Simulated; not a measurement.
# Ca2Al4Ge4C, RPBE: a self-consistent calculation at fixed positions

Program: an electronic-structure code (development build), plane waves with its own PAW datasets. The cell is a crystal's, with a point defect. It was generated, and needn't be a real material.

## Input

Lengths are in Å, energies in eV and positions fractional. Keys for the starting density, mixing and convergence are left out.

```yaml
crystal:
  lattice:
    - [6.512975, 3.515842, -0.212021]
    - [-2.273484, 3.693364, -0.081352]
    - [-0.112284, -0.226268, 7.583491]
  atoms:
    - { symbol: Ca, position: [0.010774, 0.006099, 0.004897] }
    - { symbol: Ca, position: [0.492603, 0.516405, 0.9906] }
    - { symbol: Al, position: [0.170126, 0.488856, 0.637707] }
    - { symbol: Al, position: [0.662479, 0.993132, 0.620902] }
    - { symbol: Al, position: [0.330915, 0.994468, 0.362913] }
    - { symbol: Al, position: [0.823627, 0.549001, 0.386833] }
    - { symbol: Ge, position: [0.133319, 0.498496, 0.264634] }
    - { symbol: Ge, position: [0.662574, 0.962503, 0.280377] }
    - { symbol: Ge, position: [0.336141, 0.992644, 0.717509] }
    - { symbol: Ge, position: [0.834608, 0.491216, 0.726485] }
    - { symbol: C, position: [0.560582, 0.534614, 0.617048] }
kpoints:
  mp_grid: { grid: [3, 4, 3], shift: [0.5, 0.0, 0.5] }
magnetization:
  spin_polarized: false
scf:
  occupations: { method: cold, width: 0.0402 }
  lower_state_search: "off"
hamiltonian:
  pseudopotentials: { kind: paw }
  xc: rpbe
basis:
  ecutwfc: 420
```

## Result

- Free energy: -23257.8863 eV per cell, -2114.3533 eV per atom (its zero depends on the PAW datasets)
- Energy extrapolated to zero smearing: -23257.8862 eV per cell
- Valence electrons: 92
- k-points at the start of the run: 19
- Spin: not polarised

Electrons near each atom are the smooth valence density's integral over a sphere (radii in Å: Ca 1.40, Al 1.40, Ge 1.40, C 1.06). The spheres may overlap, only waves up to 11 Å⁻¹ are summed, and the values aren't ionic charges.

| Atom | Electrons |
|---|---|
| Ca 1 | 8.37 |
| Ca 2 | 8.36 |
| Al 3 | 1.99 |
| Al 4 | 2.29 |
| Al 5 | 1.94 |
| Al 6 | 2.10 |
| Ge 7 | 13.01 |
| Ge 8 | 13.10 |
| Ge 9 | 13.04 |
| Ge 10 | 13.14 |
| C 11 | 3.44 |

Long-wave Fourier components of the smooth valence density, as its integral over the cell times exp(-iG·r), in electrons:

| h k l | d, Å | Re | Im |
|---|---|---|---|
| 0 0 1 | 7.570 | 0.11 | 2.66 |
| 1 0 0 | 7.380 | -1.81 | 1.84 |
| 1 0 -1 | 5.444 | 3.09 | 1.93 |
| 1 0 1 | 5.138 | 3.50 | -7.22 |
| 0 1 0 | 4.327 | -3.26 | 4.05 |
| 1 -1 0 | 3.832 | -8.41 | 0.75 |
| 0 1 -1 | 3.823 | -1.86 | 1.54 |
| 0 0 2 | 3.785 | -28.1 | -3.87 |
| 0 1 1 | 3.694 | 2.71 | -3.00 |
| 2 0 0 | 3.690 | -3.33 | -3.72 |
| 1 1 0 | 3.642 | -11.8 | -6.03 |
| 1 0 -2 | 3.450 | -0.27 | -2.41 |
| 1 -1 1 | 3.426 | 47.2 | 2.03 |
| 1 -1 -1 | 3.412 | -18.6 | 1.01 |

This state isn't known to be the ground state.
